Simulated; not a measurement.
# Se2Ho2, r2SCAN: a self-consistent calculation at fixed positions

Program: an electronic-structure code (development build), plane waves with its own PAW datasets. The system is an isolated atom, molecule or cluster in a periodic box.

## Input

Lengths are in Å, energies in eV and positions fractional. Keys for the starting density, mixing and convergence are left out.

```yaml
crystal:
  lattice:
    - [11.951066, 0.0, 0.0]
    - [0.0, 11.710579, 0.0]
    - [0.0, 0.0, 10.697726]
  atoms:
    - { symbol: Se, position: [0.450386977, 0.642616321, 0.391220485] }
    - { symbol: Ho, position: [0.649807842, 0.573297465, 0.471122324] }
    - { symbol: Se, position: [0.607170457, 0.357383679, 0.402678127] }
    - { symbol: Ho, position: [0.350192158, 0.610116535, 0.608779515] }
kpoints:
  mp_grid: { grid: [1, 1, 1], shift: [0.0, 0.0, 0.0] }
magnetization:
  spin_polarized: false
scf:
  occupations: { method: fermi_dirac, width: 0.051 }
hamiltonian:
  pseudopotentials: { kind: paw }
  xc: r2scan
basis:
  ecutwfc: 500
```

## Result

- Free energy: -33611.1777 eV per cell, -8402.7944 eV per atom (its zero depends on the PAW datasets)
- Energy extrapolated to zero smearing: -33610.9931 eV per cell
- Valence electrons: 74
- k-points at the start of the run: 1
- Spin: not polarised

Electrons near each atom are the smooth valence density's integral over a sphere (radii in Å: Se 1.40, Ho 1.40). The spheres may overlap, only waves up to 11 Å⁻¹ are summed, and the values aren't ionic charges.

| Atom | Electrons |
|---|---|
| Se 1 | 15.07 |
| Ho 2 | 18.93 |
| Se 3 | 14.87 |
| Ho 4 | 18.88 |

Long-wave Fourier components of the smooth valence density, as its integral over the cell times exp(-iG·r), in electrons:

| h k l | d, Å | Re | Im |
|---|---|---|---|
| 1 0 0 | 11.951 | -51.3 | 5.05 |
| 0 1 0 | 11.711 | -52.9 | 21.2 |
| 0 0 1 | 10.698 | -59.9 | -10.3 |
| 1 1 0 | 8.364 | 50.1 | -19.3 |
| 1 -1 0 | 8.364 | 21.2 | 9.32 |
| 1 0 1 | 7.971 | 56.1 | 3.69 |
| 1 0 -1 | 7.971 | 26.2 | -18.5 |
| 0 1 1 | 7.898 | 37.9 | -11.7 |
| 0 1 -1 | 7.898 | 48.9 | -22.5 |
| 1 1 1 | 6.589 | -48.2 | 12.6 |
| 1 1 -1 | 6.589 | -29.3 | 23.7 |
| 1 -1 1 | 6.589 | -32.2 | -11.5 |
| 1 -1 -1 | 6.589 | -6.41 | 2.37 |
| 2 0 0 | 5.976 | 4.41 | -5.83 |

This state isn't known to be the ground state.
